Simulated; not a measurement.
# Pb2H2O8, r2SCAN: a self-consistent calculation at fixed positions

Program: an electronic-structure code (development build), plane waves with its own PAW datasets. The cell is a known structure type with other elements put in, then strained and with its atoms displaced. It was generated, and needn't be a real material.

## Input

Lengths are in Å, energies in eV and positions fractional. Keys for the starting density, mixing and convergence are left out.

```yaml
crystal:
  lattice:
    - [0.026863, 5.331934, -0.003044]
    - [5.294382, 0.026863, -0.001319]
    - [2.662071, 2.682744, -5.696448]
  atoms:
    - { symbol: Pb, position: [0.864889, 0.609537, 0.737409] }
    - { symbol: Pb, position: [0.133746, 0.361951, 0.231335] }
    - { symbol: H, position: [0.338965, 0.10388, 0.773184] }
    - { symbol: H, position: [0.630655, 0.885406, 0.233787] }
    - { symbol: O, position: [0.168587, 0.257474, 0.901603] }
    - { symbol: O, position: [0.755212, 0.92828, 0.422737] }
    - { symbol: O, position: [0.396286, 0.817352, 0.923706] }
    - { symbol: O, position: [0.282919, 0.657839, 0.420835] }
    - { symbol: O, position: [0.856814, 0.7579, 0.072171] }
    - { symbol: O, position: [0.232255, 0.090404, 0.598452] }
    - { symbol: O, position: [0.552327, 0.186944, 0.090745] }
    - { symbol: O, position: [0.679011, 0.328529, 0.57114] }
kpoints:
  mp_grid: { grid: [4, 4, 3], shift: [0.0, 0.0, 0.5] }
magnetization:
  spin_polarized: false
scf:
  occupations: { method: fermi_dirac }
  lower_state_search: "off"
hamiltonian:
  pseudopotentials: { kind: paw }
  xc: r2scan
basis:
  ecutwfc: 500
```

## Result

- Free energy: -28391.5690 eV per cell, -2365.9641 eV per atom (its zero depends on the PAW datasets)
- Energy extrapolated to zero smearing: -28391.2784 eV per cell
- Valence electrons: 78
- k-points at the start of the run: 26
- Spin: not polarised

Electrons near each atom are the smooth valence density's integral over a sphere (radii in Å: Pb 1.40, H 0.66, O 0.95). The spheres may overlap, only waves up to 11 Å⁻¹ are summed, and the values aren't ionic charges.

| Atom | Electrons |
|---|---|
| Pb 1 | 11.61 |
| Pb 2 | 11.61 |
| H 3 | 0.46 |
| H 4 | 0.37 |
| O 5 | 5.33 |
| O 6 | 5.29 |
| O 7 | 5.29 |
| O 8 | 5.29 |
| O 9 | 5.26 |
| O 10 | 5.26 |
| O 11 | 5.33 |
| O 12 | 5.25 |

Long-wave Fourier components of the smooth valence density, as its integral over the cell times exp(-iG·r), in electrons:

| h k l | d, Å | Re | Im |
|---|---|---|---|
| 0 0 1 | 5.694 | 0.41 | 0.74 |
| 1 0 1 | 4.831 | -6.72 | -2.48 |
| 1 0 0 | 4.827 | 6.85 | -2.38 |
| 0 1 1 | 4.802 | -5.39 | -1.27 |
| 0 1 0 | 4.800 | -5.46 | -2.13 |
| 1 1 1 | 3.776 | 3.00 | -1.22 |
| 1 -1 0 | 3.738 | 0.49 | -1.62 |
| 1 1 2 | 3.149 | 19.4 | 7.10 |
| 1 1 0 | 3.145 | -18.0 | 1.03 |
| 1 -1 1 | 3.126 | 19.2 | 0.09 |
| 1 -1 -1 | 3.124 | -16.1 | -0.28 |
| 1 0 2 | 3.094 | -3.64 | 0.28 |
| 1 0 -1 | 3.091 | 3.68 | -3.01 |
| 0 1 2 | 3.086 | 2.78 | 3.63 |

This state isn't known to be the ground state.
